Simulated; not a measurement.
# ZnCuF3, a composed functional: a self-consistent calculation at fixed positions

Program: an electronic-structure code (development build), plane waves with its own PAW datasets. The cell is a known structure type with other elements put in, then strained and with its atoms displaced. It was generated, and needn't be a real material.

## Input

Lengths are in Å, energies in eV and positions fractional. Keys for the starting density, mixing and convergence are left out.

```yaml
crystal:
  lattice:
    - [3.788835, -5.0e-05, 0.000435]
    - [-5.0e-05, 3.787571, 0.000485]
    - [0.000435, 0.000485, 3.788628]
  atoms:
    - { symbol: Zn, position: [0.491453, 0.503713, 0.501351] }
    - { symbol: Cu, position: [0.003725, 0.999391, 0.001587], spin: 1.0 }
    - { symbol: F, position: [0.489769, 0.496274, 0.003676] }
    - { symbol: F, position: [0.005762, 0.511567, 0.493244] }
    - { symbol: F, position: [0.504928, 0.999858, 0.489612] }
kpoints:
  mp_grid: { grid: [3, 3, 3], shift: [0, 0, 0] }
magnetization:
  spin_polarized: true
scf:
  occupations: { method: gaussian, width: 0.0711 }
hamiltonian:
  pseudopotentials: { kind: paw }
  xc:
    exchange: pbe
    correlation: pbe
    exx: { coeff: 0.241, omega: 0.225 }
basis:
  ecutwfc: 420
```

## Result

The hybrid ran on the mesh above. Its free energy and density were then corrected to a 5×5×5 mesh, by adding the change that a PBE run showed between the two meshes.

- Free energy: -12367.1591 eV per cell, -2473.4318 eV per atom (its zero depends on the PAW datasets)
- Valence electrons: 52
- k-points at the start of the run: 14
- Spin: collinear, with every site's spin moment under 0.01 μB

Electrons near each atom are the smooth valence density's integral over a sphere (radii in Å: Zn 1.40, Cu 1.40, F 0.96). The spheres may overlap, only waves up to 11 Å⁻¹ are summed, and the values aren't ionic charges.

| Atom | Electrons |
|---|---|
| Zn 1 | 12.73 |
| Cu 2 | 17.82 |
| F 3 | 6.80 |
| F 4 | 6.80 |
| F 5 | 6.80 |

Long-wave Fourier components of the smooth valence density, as its integral over the cell times exp(-iG·r), in electrons:

| h k l | d, Å | Re | Im |
|---|---|---|---|
| 1 0 0 | 3.789 | 0.50 | -1.30 |
| 0 0 1 | 3.789 | 0.50 | -0.88 |
| 0 1 0 | 3.788 | 0.50 | 0.58 |
| 1 0 1 | 2.679 | 16.7 | -0.18 |
| 0 1 1 | 2.679 | 16.7 | -0.84 |
| 1 0 -1 | 2.679 | 16.7 | -0.23 |
| 1 -1 0 | 2.679 | 16.7 | 0.42 |
| 1 1 0 | 2.679 | 16.7 | 1.14 |
| 0 1 -1 | 2.678 | 16.7 | -0.42 |
| 1 1 1 | 2.188 | 18.6 | -0.38 |
| 1 -1 -1 | 2.187 | 18.6 | -0.99 |
| 1 -1 1 | 2.187 | 18.6 | -0.37 |
| 1 1 -1 | 2.187 | 18.5 | -0.99 |
| 2 0 0 | 1.894 | 28.7 | 0.13 |

This state isn't known to be the ground state.
